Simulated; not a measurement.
# YbSi3, LDA: a self-consistent calculation at fixed positions

Program: an electronic-structure code (development build), plane waves with its own PAW datasets. The cell is a known structure type with other elements put in, at an estimated volume. It was generated, and needn't be a real material.

## Input

Lengths are in Å, energies in eV and positions fractional. Keys for the starting density, mixing and convergence are left out.

```yaml
crystal:
  lattice:
    - [4.044106, 0.0, 0.0]
    - [0.0, 4.044106, 0.0]
    - [0.0, 0.0, 4.044106]
  atoms:
    - { symbol: Yb, position: [0.0, 0.0, 0.0] }
    - { symbol: Si, position: [0.0, 0.5, 0.5] }
    - { symbol: Si, position: [0.5, 0.0, 0.5] }
    - { symbol: Si, position: [0.5, 0.5, 0.0] }
kpoints:
  mp_grid: { grid: [5, 5, 5], shift: [0.5, 0.5, 0.5] }
magnetization:
  spin_polarized: false
scf:
  occupations: { method: gaussian, width: 0.0226 }
  lower_state_search: "off"
hamiltonian:
  pseudopotentials: { kind: paw }
  xc: lda
basis:
  ecutwfc: 420
```

## Result

- Free energy: -15387.9964 eV per cell, -3846.9991 eV per atom (its zero depends on the PAW datasets)
- Energy extrapolated to zero smearing: -15387.9952 eV per cell
- Valence electrons: 36
- k-points at the start of the run: 10
- Spin: not polarised

Electrons near each atom are the smooth valence density's integral over a sphere (radii in Å: Yb 1.40, Si 1.40). The spheres may overlap, only waves up to 11 Å⁻¹ are summed, and the values aren't ionic charges.

| Atom | Electrons |
|---|---|
| Yb 1 | 22.42 |
| Si 2 | 3.28 |
| Si 3 | 3.28 |
| Si 4 | 3.28 |

Long-wave Fourier components of the smooth valence density, as its integral over the cell times exp(-iG·r), in electrons:

| h k l | d, Å | Re | Im |
|---|---|---|---|
| 0 0 1 | 4.044 | 17.1 | 0.00 |
| 0 1 0 | 4.044 | 17.1 | 0.00 |
| 1 0 0 | 4.044 | 17.1 | 0.00 |
| 0 1 1 | 2.860 | 15.0 | 0.00 |
| 0 1 -1 | 2.860 | 15.0 | 0.00 |
| 1 0 1 | 2.860 | 15.0 | 0.00 |
| 1 0 -1 | 2.860 | 15.0 | 0.00 |
| 1 1 0 | 2.860 | 15.0 | 0.00 |
| 1 -1 0 | 2.860 | 15.0 | 0.00 |
| 1 1 1 | 2.335 | 14.7 | 0.00 |
| 1 1 -1 | 2.335 | 14.7 | 0.00 |
| 1 -1 1 | 2.335 | 14.7 | 0.00 |
| 1 -1 -1 | 2.335 | 14.7 | 0.00 |
| 0 0 2 | 2.022 | 12.0 | 0.00 |

This state isn't known to be the ground state.
